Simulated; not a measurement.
# ScInAg2, HSE06: a self-consistent calculation at fixed positions

Program: an electronic-structure code (development build), plane waves with its own PAW datasets. The cell matches entry 1509650 of the Crystallography Open Database, at 0.977 times its volume per atom.

## Input

Lengths are in Å, energies in eV and positions fractional. Keys for the starting density, mixing and convergence are left out.

```yaml
crystal:
  lattice:
    - [0.0, 3.333647, 3.333647]
    - [3.333647, 0.0, 3.333647]
    - [3.333647, 3.333647, 0.0]
  atoms:
    - { symbol: Sc, position: [0.5, 0.5, 0.5] }
    - { symbol: In, position: [0.0, 0.0, 0.0] }
    - { symbol: Ag, position: [0.25, 0.25, 0.25] }
    - { symbol: Ag, position: [0.75, 0.75, 0.75] }
kpoints:
  mp_grid: { grid: [3, 3, 3], shift: [0, 0, 0] }
magnetization:
  spin_polarized: false
scf:
  occupations: { method: fermi_dirac }
hamiltonian:
  pseudopotentials: { kind: paw }
  xc: hse06
basis:
  ecutwfc: 420
```

## Result

The hybrid ran on the mesh above. Its free energy and density were then corrected to a 5×5×5 mesh, by adding the change that a PBE run showed between the two meshes.

- Free energy: -22926.6165 eV per cell, -5731.6541 eV per atom (its zero depends on the PAW datasets)
- Valence electrons: 62
- k-points at the start of the run: 4
- Spin: not polarised

Electrons near each atom are the smooth valence density's integral over a sphere (radii in Å: Sc 1.40, In 1.40, Ag 1.40). The spheres may overlap, only waves up to 11 Å⁻¹ are summed, and the values aren't ionic charges.

| Atom | Electrons |
|---|---|
| Sc 1 | 9.45 |
| In 2 | 11.58 |
| Ag 3 | 18.24 |
| Ag 4 | 18.24 |

Long-wave Fourier components of the smooth valence density, as its integral over the cell times exp(-iG·r), in electrons:

| h k l | d, Å | Re | Im |
|---|---|---|---|
| 0 0 1 | 3.849 | 1.63 | 0.00 |
| 0 1 0 | 3.849 | 1.63 | 0.00 |
| 1 0 0 | 3.849 | 1.63 | 0.00 |
| 1 1 1 | 3.849 | 1.63 | 0.00 |
| 0 1 1 | 3.334 | -12.1 | 0.00 |
| 1 0 1 | 3.334 | -12.1 | 0.00 |
| 1 1 0 | 3.334 | -12.1 | 0.00 |
| 1 2 1 | 2.357 | 31.1 | 0.00 |
| 2 1 1 | 2.357 | 31.1 | 0.00 |
| 0 1 -1 | 2.357 | 31.1 | 0.00 |
| 1 0 -1 | 2.357 | 31.1 | 0.00 |
| 1 1 2 | 2.357 | 31.1 | 0.00 |
| 1 -1 0 | 2.357 | 31.1 | 0.00 |
| 1 2 0 | 2.010 | 0.67 | 0.00 |

This state isn't known to be the ground state.
